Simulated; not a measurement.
# Ni2S2, r2SCAN: a self-consistent calculation at fixed positions

Program: an electronic-structure code (development build), plane waves with its own PAW datasets. The cell is a known structure type with other elements put in, at an estimated volume. It was generated, and needn't be a real material.

## Input

Lengths are in Å, energies in eV and positions fractional. Keys for the starting density, mixing and convergence are left out.

```yaml
crystal:
  lattice:
    - [5.050018, 2.525009, 2.525009]
    - [2.525009, 5.050018, 2.525009]
    - [2.525009, 2.525009, 5.050018]
  atoms:
    - { symbol: Ni, position: [0.0, 0.0, 0.0], spin: 2.0 }
    - { symbol: Ni, position: [0.5, 0.5, 0.5], spin: -2.0 }
    - { symbol: S, position: [0.25, 0.25, 0.25] }
    - { symbol: S, position: [0.75, 0.75, 0.75] }
kpoints:
  mp_grid: { grid: [6, 6, 6], shift: [0.0, 0.0, 0.0] }
magnetization:
  spin_polarized: true
scf:
  occupations: { method: fermi_dirac }
hamiltonian:
  pseudopotentials: { kind: paw }
  xc: r2scan
basis:
  ecutwfc: 500
```

## Result

- Free energy: -13503.6731 eV per cell, -3375.9183 eV per atom (its zero depends on the PAW datasets)
- Energy extrapolated to zero smearing: -13503.6711 eV per cell
- Valence electrons: 48
- k-points at the start of the run: 32
- Spin: collinear
- Total spin moment of the cell: about 0.0 μB

Electrons near each atom are the smooth valence density's integral over a sphere (radii in Å: Ni 1.38, S 1.32). The spheres may overlap, only waves up to 11 Å⁻¹ are summed, and the values aren't ionic charges. The spin moments are the program's own, from other spheres that don't overlap.

| Atom | Electrons | Spin moment, μB |
|---|---|---|
| Ni 1 | 17.18 | 1.36 |
| Ni 2 | 17.18 | -1.36 |
| S 3 | 5.38 | 0.00 |
| S 4 | 5.38 | 0.00 |

Long-wave Fourier components of the smooth valence density, as the integral over the cell of the density times exp(-iG·r), in electrons:

| h k l | d, Å | Re | Im |
|---|---|---|---|
| 0 1 1 | 2.916 | 21.6 | 0.00 |
| 1 0 1 | 2.916 | 21.6 | 0.00 |
| 1 1 0 | 2.916 | 21.6 | 0.00 |
| 2 2 2 | 2.916 | 21.7 | 0.00 |
| 1 1 2 | 2.525 | 28.2 | 0.00 |
| 1 2 1 | 2.525 | 28.2 | 0.00 |
| 2 1 1 | 2.525 | 28.2 | 0.00 |
| 2 3 3 | 1.786 | 19.8 | 0.00 |
| 0 1 -1 | 1.786 | 19.8 | 0.00 |
| 1 0 -1 | 1.786 | 19.8 | 0.00 |
| 1 -1 0 | 1.786 | 19.8 | 0.00 |
| 3 2 3 | 1.786 | 19.8 | 0.00 |
| 3 3 2 | 1.786 | 19.8 | 0.00 |
| 2 3 1 | 1.523 | 16.1 | 0.00 |

This state isn't known to be the ground state.
